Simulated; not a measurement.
# K2F6RhNa, a composed functional: a self-consistent calculation at fixed positions

Program: an electronic-structure code (development build), plane waves with its own PAW datasets. The cell matches entry 1539957 of the Crystallography Open Database, at 1.011 times its volume per atom.

## Input

Lengths are in Å, energies in eV and positions fractional. Keys for the starting density, mixing and convergence are left out.

```yaml
crystal:
  lattice:
    - [0.0, 4.19611997, 4.19611997]
    - [4.19611997, 0.0, 4.19611997]
    - [4.19611997, 4.19611997, 0.0]
  atoms:
    - { symbol: K, position: [0.25, 0.25, 0.25] }
    - { symbol: K, position: [0.75, 0.75, 0.75] }
    - { symbol: F, position: [0.762, 0.238, 0.238] }
    - { symbol: F, position: [0.238, 0.762, 0.238] }
    - { symbol: F, position: [0.238, 0.762, 0.762] }
    - { symbol: F, position: [0.762, 0.238, 0.762] }
    - { symbol: F, position: [0.238, 0.238, 0.762] }
    - { symbol: F, position: [0.762, 0.762, 0.238] }
    - { symbol: Rh, position: [0.0, 0.0, 0.0] }
    - { symbol: Na, position: [0.5, 0.5, 0.5] }
kpoints:
  mp_grid: { grid: [4, 4, 4], shift: [0.0, 0.0, 0.0] }
magnetization:
  spin_polarized: false
scf:
  occupations: { method: fermi_dirac }
  lower_state_search: "off"
hamiltonian:
  pseudopotentials: { kind: paw }
  xc: { exchange: { slater: 0.22, rpw86: 0.78 }, correlation: lyp }
basis:
  ecutwfc: 420
```

## Result

- Free energy: -15827.2052 eV per cell, -1582.7205 eV per atom (its zero depends on the PAW datasets)
- Energy extrapolated to zero smearing: -15827.2052 eV per cell
- Valence electrons: 86
- k-points at the start of the run: 8
- Spin: not polarised

Electrons near each atom are the smooth valence density's integral over a sphere (radii in Å: K 1.40, F 0.96, Rh 1.40, Na 1.40). The spheres may overlap, only waves up to 11 Å⁻¹ are summed, and the values aren't ionic charges.

| Atom | Electrons |
|---|---|
| K 1 | 7.80 |
| K 2 | 7.80 |
| F 3 | 6.69 |
| F 4 | 6.69 |
| F 5 | 6.69 |
| F 6 | 6.69 |
| F 7 | 6.69 |
| F 8 | 6.69 |
| Rh 9 | 16.54 |
| Na 10 | 8.61 |

Long-wave Fourier components of the smooth valence density, as its integral over the cell times exp(-iG·r), in electrons:

| h k l | d, Å | Re | Im |
|---|---|---|---|
| 0 1 0 | 4.845 | 8.88 | 0.00 |
| 1 0 0 | 4.845 | 8.88 | 0.00 |
| 1 1 1 | 4.845 | 8.88 | 0.00 |
| 0 0 1 | 4.845 | 8.88 | 0.00 |
| 0 1 1 | 4.196 | 20.2 | 0.00 |
| 1 0 1 | 4.196 | 20.2 | 0.00 |
| 1 1 0 | 4.196 | 20.2 | 0.00 |
| 1 2 1 | 2.967 | 16.3 | 0.00 |
| 1 -1 0 | 2.967 | 16.3 | 0.00 |
| 2 1 1 | 2.967 | 16.3 | 0.00 |
| 0 1 -1 | 2.967 | 16.3 | 0.00 |
| 1 0 -1 | 2.967 | 16.3 | 0.00 |
| 1 1 2 | 2.967 | 16.3 | 0.00 |
| 0 1 2 | 2.530 | 2.13 | 0.00 |

This state isn't known to be the ground state.
